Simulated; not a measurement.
# O8FeP2Li2, LDA +U: a self-consistent calculation at fixed positions

Program: an electronic-structure code (development build), plane waves with its own PAW datasets. The cell is a known structure type with other elements put in, at an estimated volume. It was generated, and needn't be a real material.

## Input

Lengths are in Å, energies in eV and positions fractional. Keys for the starting density, mixing and convergence are left out.

```yaml
crystal:
  lattice:
    - [4.98642578, 0.0, 0.0]
    - [2.45673006, 5.1546359, 0.0]
    - [-0.15184769, 2.25154057, 5.51609028]
  atoms:
    - { symbol: O, position: [0.033, 0.2413, 0.9237] }
    - { symbol: O, position: [0.967, 0.7587, 0.0763] }
    - { symbol: Fe, position: [0.5, 0.0, 0.0], spin: 4.0 }
    - { symbol: P, position: [0.7374, 0.5335, 0.6644] }
    - { symbol: P, position: [0.2626, 0.4665, 0.3356] }
    - { symbol: O, position: [0.5492, 0.2783, 0.6668] }
    - { symbol: O, position: [0.4508, 0.7217, 0.3332] }
    - { symbol: O, position: [0.9554, 0.726, 0.5409] }
    - { symbol: O, position: [0.0446, 0.274, 0.4591] }
    - { symbol: O, position: [0.4868, 0.7506, 0.8065] }
    - { symbol: O, position: [0.5132, 0.2494, 0.1935] }
    - { symbol: Li, position: [0.977, 0.074, 0.257] }
    - { symbol: Li, position: [0.023, 0.926, 0.743] }
kpoints:
  mp_grid: { grid: [4, 4, 3], shift: [0.5, 0.0, 0.0] }
magnetization:
  spin_polarized: true
scf:
  occupations: { method: fermi_dirac }
  lower_state_search: "off"
hamiltonian:
  pseudopotentials: { kind: paw }
  xc: lda
  hubbard: { projectors: atomic, sites: [{ species: Fe, l: d, u_eff: 2.05 }] }
basis:
  ecutwfc: 420
```

## Result

- Free energy: -10711.7336 eV per cell, -823.9795 eV per atom (its zero depends on the PAW datasets)
- Energy extrapolated to zero smearing: -10711.6273 eV per cell
- Valence electrons: 80
- k-points at the start of the run: 24
- Spin: collinear
- Total spin moment of the cell: about 4.5 μB

Electrons near each atom are the smooth valence density's integral over a sphere (radii in Å: O 0.95, Fe 1.40, P 1.39, Li 1.40). The spheres may overlap, only waves up to 11 Å⁻¹ are summed, and the values aren't ionic charges. The spin moments are the program's own, from other spheres that don't overlap.

| Atom | Electrons | Spin moment, μB |
|---|---|---|
| O 1 | 5.57 | 0.07 |
| O 2 | 5.57 | 0.07 |
| Fe 3 | 15.15 | 3.73 |
| P 4 | 5.29 | 0.01 |
| P 5 | 5.29 | 0.01 |
| O 6 | 5.50 | 0.09 |
| O 7 | 5.50 | 0.09 |
| O 8 | 5.52 | -0.04 |
| O 9 | 5.52 | -0.04 |
| O 10 | 5.56 | 0.07 |
| O 11 | 5.56 | 0.07 |
| Li 12 | 3.30 | 0.00 |
| Li 13 | 3.30 | 0.00 |

Eigenvalues of the Hubbard occupation matrices (spin up; spin down):

- Fe 3 3d: 0.97 0.99 1.00 1.00 1.00; 0.15 0.18 0.21 0.35 0.38

Long-wave Fourier components of the smooth valence density, as its integral over the cell times exp(-iG·r), in electrons:

| h k l | d, Å | Re | Im |
|---|---|---|---|
| 0 0 1 | 5.516 | 7.79 | 0.00 |
| 0 1 0 | 4.772 | 8.86 | 0.00 |
| 0 1 1 | 4.561 | 17.0 | 0.00 |
| 1 1 0 | 4.423 | -9.86 | 0.00 |
| 1 0 0 | 4.413 | -9.11 | 0.00 |
| 1 0 -1 | 3.833 | -6.99 | 0.00 |
| 1 1 1 | 3.742 | -5.22 | 0.00 |
| 1 1 -1 | 3.219 | -16.1 | 0.00 |
| 1 0 1 | 3.157 | -14.3 | 0.00 |
| 0 1 -1 | 3.079 | 16.3 | 0.00 |
| 0 1 2 | 2.912 | 7.74 | 0.00 |
| 1 -1 -1 | 2.802 | -11.6 | 0.00 |
| 1 2 1 | 2.771 | -11.9 | 0.00 |
| 0 0 2 | 2.758 | 7.47 | 0.00 |

This state isn't known to be the ground state.
